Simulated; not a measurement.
# Na2As4In2K4, a composed functional: a self-consistent calculation at fixed positions

Program: an electronic-structure code (development build), plane waves with its own PAW datasets. The cell is a slab in vacuum. It was generated, and needn't be a real material.

## Input

Lengths are in Å, energies in eV and positions fractional. Keys for the starting density, mixing and convergence are left out.

```yaml
crystal:
  lattice:
    - [8.857361, 0.0, 0.0]
    - [2.545482, -6.123747, 0.0]
    - [0.0, 0.0, 22.60478748]
  atoms:
    - { symbol: Na, position: [0.867374, 0.025915, 0.46574707] }
    - { symbol: Na, position: [0.721452, 0.099434, 0.60936164] }
    - { symbol: As, position: [0.921018, 0.795087, 0.56787729] }
    - { symbol: As, position: [0.625193, 0.467559, 0.51780151] }
    - { symbol: As, position: [0.775816, 0.814548, 0.37602654] }
    - { symbol: As, position: [0.114119, 0.180137, 0.4338112] }
    - { symbol: In, position: [0.692059, 0.629284, 0.60864013] }
    - { symbol: In, position: [0.895429, 0.59064, 0.47251238] }
    - { symbol: K, position: [0.362085, 0.556248, 0.62397346] }
    - { symbol: K, position: [0.257971, 0.687693, 0.45227321] }
    - { symbol: K, position: [0.096021, 0.163994, 0.58033097] }
    - { symbol: K, position: [0.490673, 0.99386, 0.49332053] }
kpoints:
  mp_grid: { grid: [3, 3, 1], shift: [0.0, 0.0, 0.0] }
magnetization:
  spin_polarized: false
scf:
  occupations: { method: cold, width: 0.0159 }
  lower_state_search: "off"
hamiltonian:
  pseudopotentials: { kind: paw }
  xc: { exchange: rpw86, correlation: pbe }
efield:
  axis: 3
  dipole_correction: true
basis:
  ecutwfc: 420
```

## Result

- Free energy: -40058.7922 eV per cell, -3338.2327 eV per atom (its zero depends on the PAW datasets)
- Energy extrapolated to zero smearing: -40058.7919 eV per cell
- Valence electrons: 140
- k-points at the start of the run: 5
- Spin: not polarised

Electrons near each atom are the smooth valence density's integral over a sphere (radii in Å: Na 1.40, As 1.40, In 1.40, K 1.40). The spheres may overlap, only waves up to 11 Å⁻¹ are summed, and the values aren't ionic charges.

| Atom | Electrons |
|---|---|
| Na 1 | 8.46 |
| Na 2 | 8.49 |
| As 3 | 14.14 |
| As 4 | 14.05 |
| As 5 | 13.74 |
| As 6 | 13.84 |
| In 7 | 11.53 |
| In 8 | 11.52 |
| K 9 | 7.84 |
| K 10 | 7.84 |
| K 11 | 7.84 |
| K 12 | 7.86 |

Long-wave Fourier components of the smooth valence density, as the integral over the cell of the density times exp(-iG·r), in electrons:

| h k l | d, Å | Re | Im |
|---|---|---|---|
| 0 0 1 | 22.605 | -122 | 8.36 |
| 0 0 2 | 11.302 | 77.6 | -11.8 |
| 1 0 0 | 8.179 | 17.9 | 35.5 |
| 1 0 1 | 7.691 | -20.5 | -37.6 |
| 1 0 -1 | 7.691 | -13.2 | -21.0 |
| 0 0 3 | 7.535 | -27.4 | 8.20 |
| 1 0 2 | 6.626 | 22.0 | 26.9 |
| 1 0 -2 | 6.626 | 4.58 | 1.96 |
| 1 1 0 | 6.168 | -7.24 | -0.88 |
| 0 1 0 | 6.124 | 0.60 | 22.0 |
| 1 1 1 | 5.950 | 4.62 | 14.3 |
| 1 1 -1 | 5.950 | 5.51 | -9.18 |
| 0 1 1 | 5.911 | 0.08 | -26.3 |
| 0 1 -1 | 5.911 | -0.55 | -7.66 |

This state isn't known to be the ground state.
